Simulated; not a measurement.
# Si4Yb2, PBE0: a self-consistent calculation at fixed positions

Program: an electronic-structure code (development build), plane waves with its own PAW datasets. The cell is a known structure type with other elements put in, then strained and with its atoms displaced. It was generated, and needn't be a real material.

## Input

Lengths are in Å, energies in eV and positions fractional. Keys for the starting density, mixing and convergence are left out.

```yaml
crystal:
  lattice:
    - [-0.000821, 3.796109, -0.003298]
    - [3.830599, -0.000821, -0.000907]
    - [1.916457, 1.903348, -6.606454]
  atoms:
    - { symbol: Si, position: [0.396042, 0.422385, 0.168605] }
    - { symbol: Si, position: [0.194643, 0.670987, 0.648767] }
    - { symbol: Si, position: [0.335847, 0.862351, 0.333861] }
    - { symbol: Si, position: [0.607006, 0.52437, 0.840494] }
    - { symbol: Yb, position: [0.997451, 0.020585, 0.996676] }
    - { symbol: Yb, position: [0.7754, 0.235515, 0.512507] }
kpoints:
  mp_grid: { grid: [3, 3, 2], shift: [0, 0, 0] }
magnetization:
  spin_polarized: false
scf:
  occupations: { method: fermi_dirac, width: 0.094 }
hamiltonian:
  pseudopotentials: { kind: paw }
  xc: pbe0
basis:
  ecutwfc: 420
```

## Result

The hybrid ran on the mesh above. Its free energy and density were then corrected to a 5×5×3 mesh, by adding the change that a PBE run showed between the two meshes.

- Free energy: -30129.8845 eV per cell, -5021.6474 eV per atom (its zero depends on the PAW datasets)
- Valence electrons: 64
- k-points at the start of the run: 10
- Spin: not polarised

Electrons near each atom are the smooth valence density's integral over a sphere (radii in Å: Si 1.40, Yb 1.40). The spheres may overlap, only waves up to 11 Å⁻¹ are summed, and the values aren't ionic charges.

| Atom | Electrons |
|---|---|
| Si 1 | 4.02 |
| Si 2 | 4.04 |
| Si 3 | 4.11 |
| Si 4 | 3.98 |
| Yb 5 | 22.41 |
| Yb 6 | 22.43 |

Long-wave Fourier components of the smooth valence density, as its integral over the cell times exp(-iG·r), in electrons:

| h k l | d, Å | Re | Im |
|---|---|---|---|
| 0 0 1 | 6.604 | -0.16 | 1.91 |
| 0 1 1 | 3.679 | 15.3 | 12.8 |
| 0 1 0 | 3.679 | 17.0 | -18.4 |
| 1 0 1 | 3.650 | 10.9 | -14.1 |
| 1 0 0 | 3.647 | 18.3 | 15.4 |
| 0 0 2 | 3.302 | 32.3 | -2.06 |
| 0 1 2 | 2.891 | 15.3 | -17.0 |
| 0 1 -1 | 2.889 | 12.7 | 13.3 |
| 1 0 2 | 2.877 | 20.7 | 16.1 |
| 1 0 -1 | 2.873 | 15.0 | -15.7 |
| 1 -1 0 | 2.697 | 0.20 | 5.77 |
| 1 1 1 | 2.696 | 0.08 | 1.31 |
| 1 -1 1 | 2.498 | 29.5 | -2.46 |
| 1 1 2 | 2.497 | 29.9 | -4.30 |

This state isn't known to be the ground state.
